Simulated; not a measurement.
# SeO4S, r2SCAN: a self-consistent calculation at fixed positions

Program: an electronic-structure code (development build), plane waves with its own PAW datasets. The cell is a known structure type with other elements put in, at an estimated volume. It was generated, and needn't be a real material.

## Input

Lengths are in Å, energies in eV and positions fractional. Keys for the starting density, mixing and convergence are left out.

```yaml
crystal:
  lattice:
    - [0.0, 3.775104, 3.775104]
    - [3.775104, 0.0, 3.775104]
    - [3.775104, 3.775104, 0.0]
  atoms:
    - { symbol: Se, position: [0.0, 0.0, 0.0] }
    - { symbol: O, position: [0.88, 0.88, 0.88] }
    - { symbol: O, position: [0.88, 0.88, 0.36] }
    - { symbol: O, position: [0.36, 0.88, 0.88] }
    - { symbol: O, position: [0.88, 0.36, 0.88] }
    - { symbol: S, position: [0.75, 0.75, 0.75] }
kpoints:
  mp_grid: { grid: [4, 4, 4], shift: [0.0, 0.0, 0.0] }
magnetization:
  spin_polarized: false
scf:
  occupations: { method: fermi_dirac }
  lower_state_search: "off"
hamiltonian:
  pseudopotentials: { kind: paw }
  xc: r2scan
basis:
  ecutwfc: 500
```

## Result

- Free energy: -8641.4386 eV per cell, -1440.2398 eV per atom (its zero depends on the PAW datasets)
- Energy extrapolated to zero smearing: -8641.4119 eV per cell
- Valence electrons: 46
- k-points at the start of the run: 8
- Spin: not polarised

Electrons near each atom are the smooth valence density's integral over a sphere (radii in Å: Se 1.40, O 0.95, S 1.32). The spheres may overlap, only waves up to 11 Å⁻¹ are summed, and the values aren't ionic charges.

| Atom | Electrons |
|---|---|
| Se 1 | 19.72 |
| O 2 | 6.09 |
| O 3 | 6.09 |
| O 4 | 6.09 |
| O 5 | 6.09 |
| S 6 | 6.91 |

Long-wave Fourier components of the smooth valence density, as its integral over the cell times exp(-iG·r), in electrons:

| h k l | d, Å | Re | Im |
|---|---|---|---|
| 0 0 1 | 4.359 | 20.8 | 10.5 |
| 0 1 0 | 4.359 | 20.8 | 10.5 |
| 1 0 0 | 4.359 | 20.8 | 10.5 |
| 1 1 1 | 4.359 | 20.8 | -10.5 |
| 1 1 0 | 3.775 | 9.96 | 0.00 |
| 0 1 1 | 3.775 | 9.96 | 0.00 |
| 1 0 1 | 3.775 | 9.96 | 0.00 |
| 0 1 -1 | 2.669 | 11.8 | 0.00 |
| 1 0 -1 | 2.669 | 11.8 | 0.00 |
| 1 2 1 | 2.669 | 11.8 | 0.00 |
| 1 -1 0 | 2.669 | 11.8 | 0.00 |
| 2 1 1 | 2.669 | 11.8 | 0.00 |
| 1 1 2 | 2.669 | 11.8 | 0.00 |
| 0 2 1 | 2.276 | 3.91 | 3.90 |

This state isn't known to be the ground state.
